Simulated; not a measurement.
# K2OsBr6, a composed functional: a self-consistent calculation at fixed positions

Program: an electronic-structure code (development build), plane waves with its own PAW datasets. The cell is strained, with displaced atoms. It was generated, and needn't be a real material.

## Input

Lengths are in Å, energies in eV and positions fractional. Keys for the starting density, mixing and convergence are left out.

```yaml
crystal:
  lattice:
    - [-0.207579, 5.170853, 5.212355]
    - [5.145991, -0.148679, 5.153455]
    - [5.062291, 5.028253, -0.064979]
  atoms:
    - { symbol: K, position: [0.248888, 0.225069, 0.242401] }
    - { symbol: K, position: [0.716503, 0.725236, 0.74904] }
    - { symbol: Os, position: [0.991016, 0.978718, 0.988982] }
    - { symbol: Br, position: [0.742122, 0.266463, 0.247547] }
    - { symbol: Br, position: [0.188733, 0.764247, 0.26473] }
    - { symbol: Br, position: [0.205095, 0.78874, 0.743734] }
    - { symbol: Br, position: [0.733679, 0.228471, 0.794369] }
    - { symbol: Br, position: [0.215196, 0.29585, 0.704016] }
    - { symbol: Br, position: [0.742777, 0.762269, 0.310816] }
kpoints:
  mp_grid: { grid: [3, 3, 3], shift: [0.5, 0.0, 0.0] }
magnetization:
  spin_polarized: false
scf:
  occupations: { method: methfessel_paxton, width: 0.0198 }
  lower_state_search: "off"
hamiltonian:
  pseudopotentials: { kind: paw }
  xc: { exchange: { pbe: 0.52, rpw86: 0.48 }, correlation: pbe }
basis:
  ecutwfc: 420
```

## Result

- Free energy: -31318.5022 eV per cell, -3479.8336 eV per atom (its zero depends on the PAW datasets)
- Energy extrapolated to zero smearing: -31318.5022 eV per cell
- Valence electrons: 76
- k-points at the start of the run: 14
- Spin: not polarised

Electrons near each atom are the smooth valence density's integral over a sphere (radii in Å: K 1.40, Os 1.40, Br 1.40). The spheres may overlap, only waves up to 11 Å⁻¹ are summed, and the values aren't ionic charges.

| Atom | Electrons |
|---|---|
| K 1 | 7.79 |
| K 2 | 7.82 |
| Os 3 | 14.79 |
| Br 4 | 6.02 |
| Br 5 | 6.12 |
| Br 6 | 6.24 |
| Br 7 | 6.17 |
| Br 8 | 6.00 |
| Br 9 | 6.10 |

Long-wave Fourier components of the smooth valence density, as its integral over the cell times exp(-iG·r), in electrons:

| h k l | d, Å | Re | Im |
|---|---|---|---|
| 1 0 0 | 6.160 | 16.0 | 1.45 |
| 0 1 0 | 6.068 | 14.4 | 1.73 |
| 0 0 1 | 5.938 | 11.0 | 0.81 |
| 1 1 1 | 5.840 | 18.3 | 3.33 |
| 1 1 0 | 5.214 | 9.13 | 1.94 |
| 0 1 1 | 5.201 | 8.74 | -2.42 |
| 1 0 1 | 5.168 | 8.45 | 1.94 |
| 1 -1 0 | 3.773 | 15.1 | -3.37 |
| 1 0 -1 | 3.727 | 14.2 | 1.54 |
| 0 1 -1 | 3.675 | 15.3 | 0.10 |
| 2 1 1 | 3.667 | 14.0 | 6.56 |
| 1 2 1 | 3.639 | 13.0 | 13.2 |
| 1 1 2 | 3.567 | 11.9 | 6.62 |
| 1 -1 -1 | 3.205 | 9.81 | -1.82 |

This state isn't known to be the ground state.
